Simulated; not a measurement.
# RbO2Yb, r2SCANh: a self-consistent calculation at fixed positions

Program: an electronic-structure code (development build), plane waves with its own PAW datasets. The cell is a known structure type with other elements put in, at an estimated volume. It was generated, and needn't be a real material.

## Input

Lengths are in Å, energies in eV and positions fractional. Keys for the starting density, mixing and convergence are left out.

```yaml
crystal:
  lattice:
    - [3.448786, 0.0, 0.0]
    - [-1.724393, 2.986738, 0.0]
    - [-1.724393, 0.995579, 6.408667]
  atoms:
    - { symbol: Rb, position: [0.0, 0.0, 0.0] }
    - { symbol: O, position: [0.223, 0.777, 0.669] }
    - { symbol: O, position: [0.777, 0.223, 0.331] }
    - { symbol: Yb, position: [0.5, 0.5, 0.5], spin: 1.0 }
kpoints:
  mp_grid: { grid: [6, 6, 3], shift: [0, 0, 0] }
magnetization:
  spin_polarized: true
scf:
  occupations: { method: fermi_dirac }
hamiltonian:
  pseudopotentials: { kind: paw }
  xc: r2scanh
basis:
  ecutwfc: 500
```

## Result

- Free energy: -18224.2722 eV per cell, -4556.0681 eV per atom (its zero depends on the PAW datasets)
- Energy extrapolated to zero smearing: -18224.2722 eV per cell
- Valence electrons: 45
- k-points at the start of the run: 34
- Spin: collinear
- Total spin moment of the cell: about 1.0 μB

Electrons near each atom are the smooth valence density's integral over a sphere (radii in Å: Rb 1.40, O 0.95, Yb 1.40). The spheres may overlap, only waves up to 11 Å⁻¹ are summed, and the values aren't ionic charges. The spin moments are the program's own, from other spheres that don't overlap.

| Atom | Electrons | Spin moment, μB |
|---|---|---|
| Rb 1 | 7.52 | 0.00 |
| O 2 | 5.73 | 0.02 |
| O 3 | 5.73 | 0.02 |
| Yb 4 | 22.08 | 0.96 |

Long-wave Fourier components of the smooth valence density, as the integral over the cell of the density times exp(-iG·r), in electrons:

| h k l | d, Å | Re | Im |
|---|---|---|---|
| 0 0 1 | 6.409 | -19.9 | 0.00 |
| 0 0 2 | 3.204 | 16.3 | 0.00 |
| 0 1 0 | 2.951 | -10.5 | 0.00 |
| 1 0 0 | 2.951 | -10.5 | 0.00 |
| 1 -1 -1 | 2.951 | -10.5 | 0.00 |
| 0 1 1 | 2.852 | 11.3 | 0.00 |
| 1 0 -1 | 2.852 | 11.3 | 0.00 |
| 1 -1 0 | 2.852 | 11.3 | 0.00 |
| 1 0 1 | 2.537 | 24.2 | 0.00 |
| 1 -1 -2 | 2.537 | 24.2 | 0.00 |
| 0 1 -1 | 2.537 | 24.2 | 0.00 |
| 0 1 2 | 2.359 | -5.39 | 0.00 |
| 1 0 -2 | 2.359 | -5.39 | 0.00 |
| 1 -1 1 | 2.359 | -5.39 | 0.00 |

This state isn't known to be the ground state.
